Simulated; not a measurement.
# Sb4Au2Cl2, r2SCAN: a self-consistent calculation at fixed positions

Program: an electronic-structure code (development build), plane waves with its own PAW datasets. The cell is a known structure type with other elements put in, at an estimated volume. It was generated, and needn't be a real material.

## Input

Lengths are in Å, energies in eV and positions fractional. Keys for the starting density, mixing and convergence are left out.

```yaml
crystal:
  lattice:
    - [3.862716, 0.0, 0.0]
    - [1.931358, -5.70135, 0.0]
    - [0.0, 0.0, -8.429754]
  atoms:
    - { symbol: Sb, position: [0.61077, 0.77846, 0.94839] }
    - { symbol: Sb, position: [0.38923, 0.22154, 0.44839] }
    - { symbol: Sb, position: [0.38923, 0.22154, 0.05161] }
    - { symbol: Sb, position: [0.61077, 0.77846, 0.55161] }
    - { symbol: Au, position: [0.08659, 0.82682, 0.75] }
    - { symbol: Au, position: [0.91341, 0.17318, 0.25] }
    - { symbol: Cl, position: [0.8391, 0.3218, 0.75] }
    - { symbol: Cl, position: [0.1609, 0.6782, 0.25] }
kpoints:
  mp_grid: { grid: [5, 3, 2], shift: [0.5, 0.0, 0.5] }
magnetization:
  spin_polarized: false
scf:
  occupations: { method: gaussian, width: 0.2521 }
  lower_state_search: "off"
hamiltonian:
  pseudopotentials: { kind: paw }
  xc: r2scan
basis:
  ecutwfc: 500
```

## Result

- Free energy: -54489.8963 eV per cell, -6811.2370 eV per atom (its zero depends on the PAW datasets)
- Energy extrapolated to zero smearing: -54489.7975 eV per cell
- Valence electrons: 112
- k-points at the start of the run: 8
- Spin: not polarised

Electrons near each atom are the smooth valence density's integral over a sphere (radii in Å: Sb 1.40, Au 1.40, Cl 1.28). The spheres may overlap, only waves up to 11 Å⁻¹ are summed, and the values aren't ionic charges.

| Atom | Electrons |
|---|---|
| Sb 1 | 13.20 |
| Sb 2 | 13.20 |
| Sb 3 | 13.20 |
| Sb 4 | 13.20 |
| Au 5 | 18.18 |
| Au 6 | 18.18 |
| Cl 7 | 6.20 |
| Cl 8 | 6.20 |

Long-wave Fourier components of the smooth valence density, as its integral over the cell times exp(-iG·r), in electrons:

| h k l | d, Å | Re | Im |
|---|---|---|---|
| 0 1 0 | 5.701 | 19.0 | 0.00 |
| 0 1 1 | 4.723 | -32.3 | 0.00 |
| 0 1 -1 | 4.723 | 32.3 | 0.00 |
| 0 0 2 | 4.215 | -4.05 | 0.00 |
| 1 0 0 | 3.659 | -3.37 | 0.00 |
| 1 1 0 | 3.659 | -3.37 | 0.00 |
| 0 1 2 | 3.389 | -2.79 | 0.00 |
| 0 1 -2 | 3.389 | -2.79 | 0.00 |
| 1 0 1 | 3.356 | -1.39 | 0.00 |
| 1 0 -1 | 3.356 | 1.39 | 0.00 |
| 1 1 1 | 3.356 | 1.40 | 0.00 |
| 1 1 -1 | 3.356 | -1.40 | 0.00 |
| 0 2 0 | 2.851 | -48.4 | 0.00 |
| 1 0 2 | 2.763 | -42.0 | 0.00 |

This state isn't known to be the ground state.
